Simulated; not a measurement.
# F6ZnSn, B3LYP5: a self-consistent calculation at fixed positions

Program: an electronic-structure code (development build), plane waves with its own PAW datasets. The cell is a known structure type with other elements put in, then strained and with its atoms displaced. It was generated, and needn't be a real material.

## Input

Lengths are in Å, energies in eV and positions fractional. Keys for the starting density, mixing and convergence are left out.

```yaml
crystal:
  lattice:
    - [5.002499, -0.050109, 0.085046]
    - [-2.475457, 4.457562, -0.010667]
    - [0.172937, -2.611741, 4.765225]
  atoms:
    - { symbol: F, position: [0.205339, 0.810643, 0.702866] }
    - { symbol: F, position: [0.72899, 0.124849, 0.253391] }
    - { symbol: F, position: [0.572621, 0.440046, 0.755468] }
    - { symbol: F, position: [0.43635, 0.581087, 0.24699] }
    - { symbol: F, position: [0.915665, 0.145935, 0.734426] }
    - { symbol: F, position: [0.134971, 0.906659, 0.277625] }
    - { symbol: Zn, position: [0.997837, 0.010372, 0.973967] }
    - { symbol: Sn, position: [0.538559, 0.050158, 0.516468] }
kpoints:
  mp_grid: { grid: [3, 3, 2], shift: [0, 0, 0] }
magnetization:
  spin_polarized: false
scf:
  occupations: { method: fermi_dirac, width: 0.0178 }
hamiltonian:
  pseudopotentials: { kind: paw }
  xc: b3lyp5
basis:
  ecutwfc: 420
```

## Result

The hybrid ran on the mesh above. Its free energy and density were then corrected to a 4×5×4 mesh, by adding the change that a BLYP run showed between the two meshes.

- Free energy: -14217.9277 eV per cell, -1777.2410 eV per atom (its zero depends on the PAW datasets)
- Valence electrons: 68
- k-points at the start of the run: 10
- Spin: not polarised

Electrons near each atom are the smooth valence density's integral over a sphere (radii in Å: F 0.96, Zn 1.40, Sn 1.40). The spheres may overlap, only waves up to 11 Å⁻¹ are summed, and the values aren't ionic charges.

| Atom | Electrons |
|---|---|
| F 1 | 6.77 |
| F 2 | 6.90 |
| F 3 | 6.86 |
| F 4 | 6.75 |
| F 5 | 6.79 |
| F 6 | 6.74 |
| Zn 7 | 11.33 |
| Sn 8 | 13.55 |

Long-wave Fourier components of the smooth valence density, as the integral over the cell of the density times exp(-iG·r), in electrons:

| h k l | d, Å | Re | Im |
|---|---|---|---|
| 0 0 1 | 4.780 | -4.10 | 2.35 |
| 1 0 0 | 4.252 | -1.01 | 1.37 |
| 1 -1 0 | 4.164 | -0.54 | 0.28 |
| 0 1 -1 | 4.132 | -6.47 | 2.04 |
| 0 1 0 | 3.902 | 22.6 | -2.83 |
| 1 -1 1 | 3.745 | 24.2 | 3.80 |
| 1 0 -1 | 3.572 | 16.8 | -4.27 |
| 1 0 1 | 2.889 | 12.8 | 4.08 |
| 1 -1 -1 | 2.757 | 12.5 | 1.39 |
| 0 1 -2 | 2.682 | 10.2 | -3.20 |
| 1 -2 1 | 2.547 | -4.46 | 2.52 |
| 1 1 -1 | 2.528 | 6.40 | -5.88 |
| 2 -1 0 | 2.498 | 0.15 | -1.06 |
| 0 1 1 | 2.498 | 2.41 | -0.84 |

This state isn't known to be the ground state.
